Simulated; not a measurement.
# S3Nb2Sn2, PBEsol with spin-orbit coupling: a self-consistent calculation at fixed positions

Program: an electronic-structure code (development build), plane waves with its own PAW datasets. The cell is a crystal's, with a point defect. It was generated, and needn't be a real material.

## Input

Lengths are in Å, energies in eV and positions fractional. Keys for the starting density, mixing and convergence are left out.

```yaml
crystal:
  lattice:
    - [3.223111, 4.4e-05, -0.012151]
    - [-1.611518, 2.790193, 0.001872]
    - [-0.063499, -0.025365, 17.210992]
  atoms:
    - { symbol: S, position: [0.041459, 0.015185, 0.156249] }
    - { symbol: S, position: [0.991681, 0.997763, 0.660302] }
    - { symbol: S, position: [0.013664, 0.020653, 0.841439] }
    - { symbol: Nb, position: [0.356808, 0.680023, 0.250451], spin: 1, spin_axis: [0.99999, 1.0e-05, -0.00377] }
    - { symbol: Nb, position: [0.682026, 0.330532, 0.75586], spin: 1, spin_axis: [0.99999, 1.0e-05, -0.00377] }
    - { symbol: Sn, position: [0.964133, 0.021983, 0.997241] }
    - { symbol: Sn, position: [0.02176, 0.026821, 0.498364] }
kpoints:
  mp_grid: { grid: [6, 6, 1], shift: [0.0, 0.0, 0.5] }
magnetization:
  noncollinear: true
  spin_orbit: true
scf:
  occupations: { method: gaussian, width: 0.0851 }
hamiltonian:
  pseudopotentials: { kind: paw_fr }
  xc: pbesol
total_charge: -1
basis:
  ecutwfc: 420
```

## Result

- Free energy: -23544.7346 eV per cell, -3363.5335 eV per atom (its zero depends on the PAW datasets)
- Energy extrapolated to zero smearing: -23544.7323 eV per cell
- Valence electrons: 73
- k-points at the start of the run: 36
- Spin: spinor wavefunctions, with every site's spin moment under 0.01 μB

Electrons near each atom are the smooth valence density's integral over a sphere (radii in Å: S 1.32, Nb 1.40, Sn 1.40). The spheres may overlap, only waves up to 11 Å⁻¹ are summed, and the values aren't ionic charges.

| Atom | Electrons |
|---|---|
| S 1 | 5.54 |
| S 2 | 5.53 |
| S 3 | 5.74 |
| Nb 4 | 11.34 |
| Nb 5 | 11.85 |
| Sn 6 | 12.27 |
| Sn 7 | 12.20 |

Long-wave Fourier components of the smooth valence density, as its integral over the cell times exp(-iG·r), in electrons:

| h k l | d, Å | Re | Im |
|---|---|---|---|
| 0 0 1 | 17.211 | 3.73 | 5.07 |
| 0 0 2 | 8.605 | -4.58 | -3.31 |
| 0 0 3 | 5.737 | -5.76 | 0.65 |
| 0 0 4 | 4.303 | 31.1 | 2.71 |
| 0 0 5 | 3.442 | 1.91 | -2.83 |
| 0 0 6 | 2.868 | 9.85 | 3.52 |
| 1 0 0 | 2.791 | 15.3 | 0.92 |
| 1 -1 0 | 2.791 | 15.1 | 3.18 |
| 0 1 0 | 2.790 | 16.2 | -2.76 |
| 1 0 -1 | 2.759 | 11.8 | -0.83 |
| 1 -1 -1 | 2.757 | -9.18 | 1.10 |
| 0 1 -1 | 2.756 | -9.69 | -1.76 |
| 0 1 1 | 2.753 | 12.0 | 1.30 |
| 1 -1 1 | 2.753 | 10.4 | 3.07 |

This state isn't known to be the ground state.
